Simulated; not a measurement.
# P4Cu2Y2, r2SCAN: a self-consistent calculation at fixed positions

Program: an electronic-structure code (development build), plane waves with its own PAW datasets. The cell is strained, with displaced atoms. It was generated, and needn't be a real material.

## Input

Lengths are in Å, energies in eV and positions fractional. Keys for the starting density, mixing and convergence are left out.

```yaml
crystal:
  lattice:
    - [2.651406, 2.676325, 0.001256]
    - [2.652104, -2.677017, 0.028028]
    - [-0.053662, 0.048535, -9.701083]
  atoms:
    - { symbol: P, position: [0.187608, 0.29164, 0.000815] }
    - { symbol: P, position: [0.760922, 0.803349, 0.024392] }
    - { symbol: Cu, position: [0.226037, 0.238299, 0.498127] }
    - { symbol: Cu, position: [0.666547, 0.72167, 0.504274] }
    - { symbol: "Y", position: [0.20277, 0.698676, 0.774728] }
    - { symbol: "Y", position: [0.777452, 0.275883, 0.247577] }
    - { symbol: P, position: [0.220115, 0.735712, 0.363687] }
    - { symbol: P, position: [0.785, 0.269697, 0.649247] }
kpoints:
  mp_grid: { grid: [5, 5, 2], shift: [0.0, 0.0, 0.5] }
magnetization:
  spin_polarized: false
scf:
  occupations: { method: fermi_dirac }
  lower_state_search: "off"
hamiltonian:
  pseudopotentials: { kind: paw }
  xc: r2scan
basis:
  ecutwfc: 500
```

## Result

- Free energy: -24025.3141 eV per cell, -3003.1643 eV per atom (its zero depends on the PAW datasets)
- Energy extrapolated to zero smearing: -24025.2837 eV per cell
- Valence electrons: 80
- k-points at the start of the run: 25
- Spin: not polarised

Electrons near each atom are the smooth valence density's integral over a sphere (radii in Å: P 1.39, Cu 1.40, Y 1.40). The spheres may overlap, only waves up to 11 Å⁻¹ are summed, and the values aren't ionic charges.

| Atom | Electrons |
|---|---|
| P 1 | 4.51 |
| P 2 | 4.47 |
| Cu 3 | 19.13 |
| Cu 4 | 19.09 |
| Y 5 | 8.96 |
| Y 6 | 8.95 |
| P 7 | 5.03 |
| P 8 | 4.93 |

Long-wave Fourier components of the smooth valence density, as its integral over the cell times exp(-iG·r), in electrons:

| h k l | d, Å | Re | Im |
|---|---|---|---|
| 0 0 1 | 9.700 | -31.8 | -0.33 |
| 0 0 2 | 4.850 | 23.5 | 0.73 |
| 0 1 0 | 3.768 | -5.28 | -0.53 |
| 1 0 0 | 3.767 | -0.19 | -1.59 |
| 0 1 -1 | 3.530 | 10.1 | 2.03 |
| 1 0 -1 | 3.513 | -1.75 | 0.87 |
| 1 0 1 | 3.511 | 14.1 | 1.96 |
| 0 1 1 | 3.495 | -6.42 | -0.46 |
| 0 0 3 | 3.233 | -25.3 | -0.10 |
| 0 1 -2 | 2.997 | 4.71 | 0.86 |
| 1 0 -2 | 2.976 | -13.5 | -3.24 |
| 1 0 2 | 2.974 | -0.32 | -1.66 |
| 0 1 2 | 2.954 | -2.35 | -0.07 |
| 1 -1 0 | 2.677 | 17.3 | 7.17 |

This state isn't known to be the ground state.
